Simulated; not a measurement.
# Au6SiK2, PBE: a self-consistent calculation at fixed positions

Program: an electronic-structure code (development build), plane waves with its own PAW datasets. The cell is disordered. It was generated, and needn't be a real material.

## Input

Lengths are in Å, energies in eV and positions fractional. Keys for the starting density, mixing and convergence are left out.

```yaml
crystal:
  lattice:
    - [5.75675, -0.308971, 0.933134]
    - [-0.567135, 5.170062, -0.484096]
    - [0.245783, -0.235609, 6.592325]
  atoms:
    - { symbol: Au, position: [0.14068, 0.643446, 0.176988] }
    - { symbol: Au, position: [0.425046, 0.881533, 0.880401] }
    - { symbol: Au, position: [0.064657, 0.144148, 0.409974] }
    - { symbol: Au, position: [0.839412, 0.168278, 0.82345] }
    - { symbol: Au, position: [0.696972, 0.49011, 0.141647] }
    - { symbol: Au, position: [0.589598, 0.963581, 0.229678] }
    - { symbol: Si, position: [0.140097, 0.18166, 0.03596] }
    - { symbol: K, position: [0.476053, 0.339793, 0.630634] }
    - { symbol: K, position: [0.02797, 0.678031, 0.643802] }
kpoints:
  mp_grid: { grid: [3, 4, 3], shift: [0.0, 0.0, 0.5] }
magnetization:
  spin_polarized: false
scf:
  occupations: { method: fermi_dirac }
  lower_state_search: "off"
hamiltonian:
  pseudopotentials: { kind: paw }
  xc: pbe
basis:
  ecutwfc: 420
```

## Result

- Free energy: -82605.9959 eV per cell, -9178.4440 eV per atom (its zero depends on the PAW datasets)
- Energy extrapolated to zero smearing: -82605.9425 eV per cell
- Valence electrons: 136
- k-points at the start of the run: 19
- Spin: not polarised

Electrons near each atom are the smooth valence density's integral over a sphere (radii in Å: Au 1.40, Si 1.40, K 1.40). The spheres may overlap, only waves up to 11 Å⁻¹ are summed, and the values aren't ionic charges.

| Atom | Electrons |
|---|---|
| Au 1 | 17.94 |
| Au 2 | 18.06 |
| Au 3 | 17.88 |
| Au 4 | 18.04 |
| Au 5 | 17.89 |
| Au 6 | 17.84 |
| Si 7 | 3.43 |
| K 8 | 7.97 |
| K 9 | 7.99 |

Long-wave Fourier components of the smooth valence density, as its integral over the cell times exp(-iG·r), in electrons:

| h k l | d, Å | Re | Im |
|---|---|---|---|
| 0 0 1 | 6.437 | 18.9 | -16.6 |
| 1 0 0 | 5.657 | 2.10 | 7.01 |
| 0 1 0 | 5.117 | 13.4 | -2.46 |
| 1 0 1 | 4.687 | -17.0 | 8.98 |
| 0 1 -1 | 4.219 | -13.6 | 5.10 |
| 1 -1 0 | 4.120 | -26.7 | 10.4 |
| 1 0 -1 | 3.915 | -15.8 | 11.1 |
| 1 -1 1 | 3.862 | -30.7 | -0.86 |
| 0 1 1 | 3.822 | 6.80 | 23.2 |
| 1 1 0 | 3.537 | 7.42 | -11.5 |
| 0 0 2 | 3.219 | -24.1 | -2.60 |
| 1 -1 -1 | 3.178 | -21.0 | 3.73 |
| 1 1 1 | 3.157 | 1.50 | 4.98 |
| 1 1 -1 | 3.046 | 1.02 | -19.1 |

This state isn't known to be the ground state.
